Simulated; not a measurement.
# HoSn3, r2SCAN: a self-consistent calculation at fixed positions

Program: an electronic-structure code (development build), plane waves with its own PAW datasets. The cell is a slab in vacuum. It was generated, and needn't be a real material.

## Input

Lengths are in Å, energies in eV and positions fractional. Keys for the starting density, mixing and convergence are left out.

```yaml
crystal:
  lattice:
    - [4.490489, 0.0, 0.0]
    - [0.075777, -6.451633, 0.0]
    - [0.0, 0.0, 18.70354455]
  atoms:
    - { symbol: Ho, position: [0.040196, 0.620407, 0.53899961] }
    - { symbol: Sn, position: [0.018235, 0.117178, 0.54554069] }
    - { symbol: Sn, position: [0.516422, 0.381028, 0.45863593] }
    - { symbol: Sn, position: [0.489788, 0.857326, 0.45445931] }
kpoints:
  mp_grid: { grid: [4, 3, 1], shift: [0.5, 0.5, 0.0] }
magnetization:
  spin_polarized: false
scf:
  occupations: { method: fermi_dirac }
hamiltonian:
  pseudopotentials: { kind: paw }
  xc: r2scan
efield:
  axis: 3
  dipole_correction: true
  amplitude: 0.176
basis:
  ecutwfc: 500
```

## Result

- Free energy: -29442.6110 eV per cell, -7360.6527 eV per atom (its zero depends on the PAW datasets)
- Energy extrapolated to zero smearing: -29442.3802 eV per cell
- Valence electrons: 63
- k-points at the start of the run: 6
- Spin: not polarised

Electrons near each atom are the smooth valence density's integral over a sphere (radii in Å: Ho 1.40, Sn 1.40). The spheres may overlap, only waves up to 11 Å⁻¹ are summed, and the values aren't ionic charges.

| Atom | Electrons |
|---|---|
| Ho 1 | 18.91 |
| Sn 2 | 12.13 |
| Sn 3 | 12.17 |
| Sn 4 | 12.16 |

Long-wave Fourier components of the smooth valence density, as its integral over the cell times exp(-iG·r), in electrons:

| h k l | d, Å | Re | Im |
|---|---|---|---|
| 0 0 1 | 18.703 | -59.8 | 1.37 |
| 0 0 2 | 9.352 | 50.8 | -2.70 |
| 0 1 0 | 6.452 | -5.70 | 5.70 |
| 0 0 3 | 6.234 | -38.2 | 3.92 |
| 0 1 1 | 6.099 | 5.55 | -6.02 |
| 0 1 -1 | 6.099 | 5.80 | -5.07 |
| 0 1 2 | 5.311 | -5.11 | 6.08 |
| 0 1 -2 | 5.311 | -5.98 | 4.04 |
| 0 0 4 | 4.676 | 24.1 | -4.91 |
| 1 0 0 | 4.490 | 5.49 | -4.97 |
| 0 1 3 | 4.483 | 4.22 | -5.91 |
| 0 1 -3 | 4.483 | 6.22 | -2.63 |
| 1 0 1 | 4.366 | -3.95 | 17.1 |
| 1 0 -1 | 4.366 | -6.76 | -7.61 |

This state isn't known to be the ground state.
